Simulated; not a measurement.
# Er2W2O4H4, r2SCAN: a self-consistent calculation at fixed positions

Program: an electronic-structure code (development build), plane waves with its own PAW datasets. The cell is a known structure type with other elements put in, at an estimated volume. It was generated, and needn't be a real material.

## Input

Lengths are in Å, energies in eV and positions fractional. Keys for the starting density, mixing and convergence are left out.

```yaml
crystal:
  lattice:
    - [5.86594288, 0.0, 0.0]
    - [0.0, 3.33265691, 0.0]
    - [-1.59964254, 0.0, 6.00514661]
  atoms:
    - { symbol: Er, position: [0.27931, 0.25, 0.10637] }
    - { symbol: Er, position: [0.72069, 0.75, 0.89363] }
    - { symbol: W, position: [0.2271, 0.75, 0.4222] }
    - { symbol: W, position: [0.7729, 0.25, 0.5778] }
    - { symbol: O, position: [0.1052, 0.75, 0.906] }
    - { symbol: O, position: [0.8948, 0.25, 0.094] }
    - { symbol: H, position: [0.131, 0.75, 0.7645] }
    - { symbol: H, position: [0.869, 0.25, 0.2355] }
    - { symbol: O, position: [0.5412, 0.75, 0.1582] }
    - { symbol: O, position: [0.4588, 0.25, 0.8418] }
    - { symbol: H, position: [0.6442, 0.75, 0.2996] }
    - { symbol: H, position: [0.3558, 0.25, 0.7004] }
kpoints:
  mp_grid: { grid: [3, 5, 3], shift: [0.5, 0.5, 0.0] }
magnetization:
  spin_polarized: false
scf:
  occupations: { method: gaussian, width: 0.0122 }
  lower_state_search: standard
hamiltonian:
  pseudopotentials: { kind: paw }
  xc: r2scan
basis:
  ecutwfc: 500
```

## Result

- Free energy: -47319.5346 eV per cell, -3943.2945 eV per atom (its zero depends on the PAW datasets)
- Energy extrapolated to zero smearing: -47319.5331 eV per cell
- Valence electrons: 100
- k-points at the start of the run: 15
- Spin: not polarised

Electrons near each atom are the smooth valence density's integral over a sphere (radii in Å: Er 1.40, W 1.40, O 0.95, H 0.66). The spheres may overlap, only waves up to 11 Å⁻¹ are summed, and the values aren't ionic charges.

| Atom | Electrons |
|---|---|
| Er 1 | 20.67 |
| Er 2 | 20.67 |
| W 3 | 12.21 |
| W 4 | 12.21 |
| O 5 | 6.03 |
| O 6 | 6.03 |
| H 7 | 1.19 |
| H 8 | 1.19 |
| O 9 | 6.02 |
| O 10 | 6.02 |
| H 11 | 1.19 |
| H 12 | 1.19 |

Long-wave Fourier components of the smooth valence density, as its integral over the cell times exp(-iG·r), in electrons:

| h k l | d, Å | Re | Im |
|---|---|---|---|
| 0 0 1 | 6.005 | 24.7 | 0.00 |
| 1 0 0 | 5.668 | -5.60 | 0.00 |
| 1 0 -1 | 4.782 | 17.8 | 0.00 |
| 1 0 1 | 3.677 | -26.3 | 0.00 |
| 0 0 2 | 3.003 | 12.9 | 0.00 |
| 1 0 -2 | 2.991 | 15.0 | 0.00 |
| 0 1 1 | 2.914 | -8.80 | 0.00 |
| 0 1 -1 | 2.914 | 8.80 | 0.00 |
| 1 1 0 | 2.873 | -11.1 | 0.00 |
| 1 -1 0 | 2.873 | 11.1 | 0.00 |
| 2 0 -1 | 2.863 | -8.54 | 0.00 |
| 2 0 0 | 2.834 | -30.2 | 0.00 |
| 1 1 -1 | 2.734 | -20.9 | 0.00 |
| 1 -1 -1 | 2.734 | 20.9 | 0.00 |

This state isn't known to be the ground state.
